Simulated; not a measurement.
# Ca2In4P4, a composed functional: a self-consistent calculation at fixed positions

Program: an electronic-structure code (development build), plane waves with its own PAW datasets. The cell is strained, with displaced atoms. It was generated, and needn't be a real material.

## Input

Lengths are in Å, energies in eV and positions fractional. Keys for the starting density, mixing and convergence are left out.

```yaml
crystal:
  lattice:
    - [1.981577, 3.484631, 0.052202]
    - [-2.03134, 3.513361, 0.002838]
    - [0.213659, 0.137538, 17.833147]
  atoms:
    - { symbol: Ca, position: [0.063322, 0.978407, 0.488388] }
    - { symbol: Ca, position: [0.961099, 0.970303, 0.010017] }
    - { symbol: In, position: [0.754642, 0.64832, 0.31498] }
    - { symbol: In, position: [0.318933, 0.332419, 0.826668] }
    - { symbol: In, position: [0.692967, 0.636123, 0.194604] }
    - { symbol: In, position: [0.342883, 0.363663, 0.673146] }
    - { symbol: P, position: [0.261971, 0.396699, 0.35972] }
    - { symbol: P, position: [0.696619, 0.669127, 0.899152] }
    - { symbol: P, position: [0.281857, 0.374383, 0.099097] }
    - { symbol: P, position: [0.723534, 0.638203, 0.605194] }
kpoints:
  mp_grid: { grid: [5, 5, 1], shift: [0.0, 0.0, 0.0] }
magnetization:
  spin_polarized: false
scf:
  occupations: { method: fermi_dirac, width: 0.0766 }
  lower_state_search: "off"
hamiltonian:
  pseudopotentials: { kind: paw }
  xc: { exchange: r2scan, correlation: pbe }
basis:
  ecutwfc: 500
```

## Result

- Free energy: -29127.5057 eV per cell, -2912.7506 eV per atom (its zero depends on the PAW datasets)
- Energy extrapolated to zero smearing: -29127.4974 eV per cell
- Valence electrons: 92
- k-points at the start of the run: 13
- Spin: not polarised

Electrons near each atom are the smooth valence density's integral over a sphere (radii in Å: Ca 1.40, In 1.40, P 1.39). The spheres may overlap, only waves up to 11 Å⁻¹ are summed, and the values aren't ionic charges.

| Atom | Electrons |
|---|---|
| Ca 1 | 8.30 |
| Ca 2 | 8.46 |
| In 3 | 12.32 |
| In 4 | 11.44 |
| In 5 | 11.69 |
| In 6 | 11.48 |
| P 7 | 5.22 |
| P 8 | 4.56 |
| P 9 | 4.51 |
| P 10 | 4.57 |

Long-wave Fourier components of the smooth valence density, as the integral over the cell of the density times exp(-iG·r), in electrons:

| h k l | d, Å | Re | Im |
|---|---|---|---|
| 0 0 1 | 17.828 | 0.28 | -3.13 |
| 0 0 2 | 8.914 | -10.1 | 1.24 |
| 0 0 3 | 5.942 | 3.54 | 4.90 |
| 0 0 4 | 4.457 | -3.01 | -2.90 |
| 0 0 5 | 3.566 | -0.80 | -9.81 |
| 0 1 0 | 3.502 | -14.8 | 2.26 |
| 1 1 0 | 3.498 | -12.6 | 4.25 |
| 1 0 0 | 3.459 | -1.07 | 0.53 |
| 0 1 -1 | 3.445 | -19.1 | -2.02 |
| 1 1 1 | 3.443 | -20.1 | 6.24 |
| 0 1 1 | 3.428 | 20.9 | 0.40 |
| 1 1 -1 | 3.423 | 19.2 | 0.52 |
| 1 0 1 | 3.414 | 21.0 | -3.18 |
| 1 0 -1 | 3.377 | -22.6 | 8.30 |

This state isn't known to be the ground state.
